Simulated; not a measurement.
# WCu2Sn4CdC2Au4, a composed functional +U: a self-consistent calculation at fixed positions

Program: an electronic-structure code (development build), plane waves with its own PAW datasets. The cell is a stack of two films. It was generated, and needn't be a real material.

## Input

Lengths are in Å, energies in eV and positions fractional. Keys for the starting density, mixing and convergence are left out.

```yaml
crystal:
  lattice:
    - [6.239601, 0.028204, 0.329466]
    - [2.259541, 5.254826, 0.045589]
    - [0.531217, -0.152544, 10.554477]
  atoms:
    - { symbol: W, position: [0.736268, 0.31831, 0.421984] }
    - { symbol: Cu, position: [0.509694, 0.422957, 0.151392] }
    - { symbol: Cu, position: [0.715309, 0.80338, 0.41809] }
    - { symbol: Sn, position: [0.163559, 0.86762, 0.073619] }
    - { symbol: Sn, position: [0.011755, 0.919978, 0.482399] }
    - { symbol: Sn, position: [0.420845, 0.221125, 0.35143] }
    - { symbol: Sn, position: [0.796326, 0.492337, 0.224766] }
    - { symbol: Cd, position: [0.196842, 0.901786, 0.743699] }
    - { symbol: C, position: [0.808686, 0.633002, 0.844103] }
    - { symbol: C, position: [0.384425, 0.334539, 0.951418] }
    - { symbol: Au, position: [0.084554, 0.266171, 0.918868] }
    - { symbol: Au, position: [0.516395, 0.523771, 0.788752] }
    - { symbol: Au, position: [0.841085, 0.865145, 0.716183] }
    - { symbol: Au, position: [0.294733, 0.158089, 0.589108] }
kpoints:
  mp_grid: { grid: [3, 4, 2], shift: [0.5, 0.5, 0.0] }
magnetization:
  spin_polarized: false
scf:
  occupations: { method: fermi_dirac, width: 0.0166 }
  lower_state_search: "off"
hamiltonian:
  pseudopotentials: { kind: paw }
  xc: { exchange: { rpw86: 0.58, pbe: 0.42 }, correlation: pbe }
  hubbard:
    projectors: all-electron-ortho-atomic
    sites:
      - { species: Cu, l: d, u_eff: 4.81 }
      - { species: W, l: d, u_eff: 0.92 }
basis:
  ecutwfc: 420
```

## Result

- Free energy: -109469.1871 eV per cell, -7819.2277 eV per atom (its zero depends on the PAW datasets)
- Energy extrapolated to zero smearing: -109469.1818 eV per cell
- Valence electrons: 212
- k-points at the start of the run: 12
- Spin: not polarised

Electrons near each atom are the smooth valence density's integral over a sphere (radii in Å: W 1.40, Cu 1.40, Sn 1.40, Cd 1.40, C 1.06, Au 1.40). The spheres may overlap, only waves up to 11 Å⁻¹ are summed, and the values aren't ionic charges.

| Atom | Electrons |
|---|---|
| W 1 | 12.74 |
| Cu 2 | 18.67 |
| Cu 3 | 18.70 |
| Sn 4 | 12.01 |
| Sn 5 | 12.57 |
| Sn 6 | 12.55 |
| Sn 7 | 12.64 |
| Cd 8 | 19.37 |
| C 9 | 3.48 |
| C 10 | 3.27 |
| Au 11 | 17.87 |
| Au 12 | 17.85 |
| Au 13 | 18.11 |
| Au 14 | 17.89 |

Eigenvalues of the Hubbard occupation matrices (for one spin):

- W 1 5d: 0.40 0.46 0.59 0.62 0.68
- Cu 2 3d: 0.97 0.98 0.99 0.99 0.99
- Cu 3 3d: 0.98 0.98 0.98 0.99 0.99

Long-wave Fourier components of the smooth valence density, as its integral over the cell times exp(-iG·r), in electrons:

| h k l | d, Å | Re | Im |
|---|---|---|---|
| 0 0 1 | 10.508 | -18.1 | 16.0 |
| 1 0 0 | 5.697 | -4.93 | 0.11 |
| 0 0 2 | 5.254 | -15.9 | 12.3 |
| 1 0 1 | 5.246 | 30.9 | -2.33 |
| 0 1 0 | 5.243 | 6.12 | -5.23 |
| 1 1 0 | 4.974 | 16.9 | -8.19 |
| 1 0 -1 | 4.800 | -25.0 | -42.3 |
| 0 1 -1 | 4.747 | -15.0 | -34.4 |
| 0 1 1 | 4.638 | -50.8 | 18.8 |
| 1 1 1 | 4.613 | 32.4 | -13.5 |
| 1 1 -1 | 4.387 | 15.7 | -17.7 |
| 1 0 2 | 4.084 | -5.76 | -6.46 |
| 0 1 -2 | 3.766 | 14.0 | -12.0 |
| 1 1 2 | 3.735 | -14.2 | -20.1 |

This state isn't known to be the ground state.
